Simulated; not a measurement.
# B2Ca2Al, r2SCAN: a self-consistent calculation at fixed positions

Program: an electronic-structure code (development build), plane waves with its own PAW datasets. The cell is a known structure type with other elements put in, at an estimated volume. It was generated, and needn't be a real material.

## Input

Lengths are in Å, energies in eV and positions fractional. Keys for the starting density, mixing and convergence are left out.

```yaml
crystal:
  lattice:
    - [0.0, 0.0, 3.728048]
    - [3.987171, -2.645534, 1.864024]
    - [3.987171, 2.645534, -1.864024]
  atoms:
    - { symbol: B, position: [0.7898, 0.7102, 0.2898] }
    - { symbol: B, position: [0.2102, 0.2898, 0.7102] }
    - { symbol: Ca, position: [0.5, 0.71145, 0.71145] }
    - { symbol: Ca, position: [0.5, 0.28855, 0.28855] }
    - { symbol: Al, position: [0.0, 0.0, 0.0] }
kpoints:
  mp_grid: { grid: [6, 4, 4], shift: [0.5, 0.0, 0.0] }
magnetization:
  spin_polarized: false
scf:
  occupations: { method: gaussian, width: 0.2734 }
  lower_state_search: "off"
hamiltonian:
  pseudopotentials: { kind: paw }
  xc: r2scan
basis:
  ecutwfc: 500
```

## Result

- Free energy: -4495.4709 eV per cell, -899.0942 eV per atom (its zero depends on the PAW datasets)
- Energy extrapolated to zero smearing: -4495.4116 eV per cell
- Valence electrons: 29
- k-points at the start of the run: 30
- Spin: not polarised

Electrons near each atom are the smooth valence density's integral over a sphere (radii in Å: B 1.15, Ca 1.40, Al 1.40). The spheres may overlap, only waves up to 11 Å⁻¹ are summed, and the values aren't ionic charges.

| Atom | Electrons |
|---|---|
| B 1 | 2.54 |
| B 2 | 2.54 |
| Ca 3 | 8.67 |
| Ca 4 | 8.67 |
| Al 5 | 2.26 |

Long-wave Fourier components of the smooth valence density, as its integral over the cell times exp(-iG·r), in electrons:

| h k l | d, Å | Re | Im |
|---|---|---|---|
| 0 0 1 | 4.409 | -3.12 | 0.00 |
| 0 1 0 | 4.409 | -3.12 | 0.00 |
| 0 1 1 | 3.987 | -7.07 | 0.00 |
| 1 0 -1 | 3.377 | 0.43 | 0.00 |
| 1 1 0 | 3.377 | 0.43 | 0.00 |
| 1 0 0 | 3.047 | -10.2 | 0.00 |
| 1 1 -1 | 3.047 | -10.2 | 0.00 |
| 0 1 -1 | 2.646 | 8.29 | 0.00 |
| 1 0 -2 | 2.421 | 8.61 | 0.00 |
| 1 1 1 | 2.421 | 8.63 | 0.00 |
| 1 2 0 | 2.421 | 8.61 | 0.00 |
| 1 -1 -1 | 2.421 | 8.63 | 0.00 |
| 0 1 2 | 2.375 | 5.71 | 0.00 |
| 0 2 1 | 2.375 | 5.71 | 0.00 |

This state isn't known to be the ground state.
